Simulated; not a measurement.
# Be2Rh2, a composed functional: a self-consistent calculation at fixed positions

Program: an electronic-structure code (development build), plane waves with its own PAW datasets. The cell is a known structure type with other elements put in, at an estimated volume. It was generated, and needn't be a real material.

## Input

Lengths are in Å, energies in eV and positions fractional. Keys for the starting density, mixing and convergence are left out.

```yaml
crystal:
  lattice:
    - [3.01432134, 0.0, 0.0]
    - [-1.50716118, 2.61048304, 0.0]
    - [0.0, 0.0, 4.89029841]
  atoms:
    - { symbol: Be, position: [0.33333, 0.66667, 0.0] }
    - { symbol: Be, position: [0.66666, 0.33333, 0.5] }
    - { symbol: Rh, position: [0.33333, 0.66667, 0.3781], spin: 1.0 }
    - { symbol: Rh, position: [0.66666, 0.33333, 0.8781], spin: -1.0 }
kpoints:
  mp_grid: { grid: [4, 4, 2], shift: [0, 0, 0] }
magnetization:
  spin_polarized: true
scf:
  occupations: { method: methfessel_paxton, width: 0.0631 }
hamiltonian:
  pseudopotentials: { kind: paw }
  xc:
    exchange: hjs_pbesol
    correlation: pbesol
    exx: { coeff: 0.167, omega: 0.213 }
basis:
  ecutwfc: 420
```

## Result

The hybrid ran on the mesh above. Its free energy and density were then corrected to a 7×7×4 mesh, by adding the change that a PBEsol run showed between the two meshes.

- Free energy: -12879.7836 eV per cell, -3219.9459 eV per atom (its zero depends on the PAW datasets)
- Valence electrons: 38
- k-points at the start of the run: 8
- Spin: collinear
- Total spin moment of the cell: about -0.1 μB

Electrons near each atom are the smooth valence density's integral over a sphere (radii in Å: Be 1.31, Rh 1.40). The spheres may overlap, only waves up to 11 Å⁻¹ are summed, and the values aren't ionic charges. The spin moments are the program's own, from other spheres that don't overlap.

| Atom | Electrons | Spin moment, μB |
|---|---|---|
| Be 1 | 5.83 | 0.00 |
| Be 2 | 5.83 | 0.00 |
| Rh 3 | 17.14 | -0.01 |
| Rh 4 | 17.14 | -0.01 |

Long-wave Fourier components of the smooth valence density, as its integral over the cell times exp(-iG·r), in electrons:

| h k l | d, Å | Re | Im |
|---|---|---|---|
| 1 0 0 | 2.611 | -9.95 | 0.00 |
| 1 -1 0 | 2.611 | -9.95 | 0.00 |
| 0 1 0 | 2.611 | -9.95 | 0.00 |
| 0 0 2 | 2.445 | 1.47 | 17.6 |
| 1 0 1 | 2.303 | -9.84 | 9.72 |
| 1 0 -1 | 2.303 | 9.84 | 9.72 |
| 0 1 1 | 2.303 | 9.84 | -9.72 |
| 0 1 -1 | 2.303 | -9.84 | -9.72 |
| 1 -1 1 | 2.303 | 9.84 | -9.72 |
| 1 -1 -1 | 2.303 | -9.84 | -9.72 |
| 0 1 2 | 1.785 | -0.23 | -5.57 |
| 0 1 -2 | 1.785 | -0.22 | 5.57 |
| 1 0 2 | 1.785 | -0.22 | -5.57 |
| 1 0 -2 | 1.785 | -0.23 | 5.57 |

This state isn't known to be the ground state.
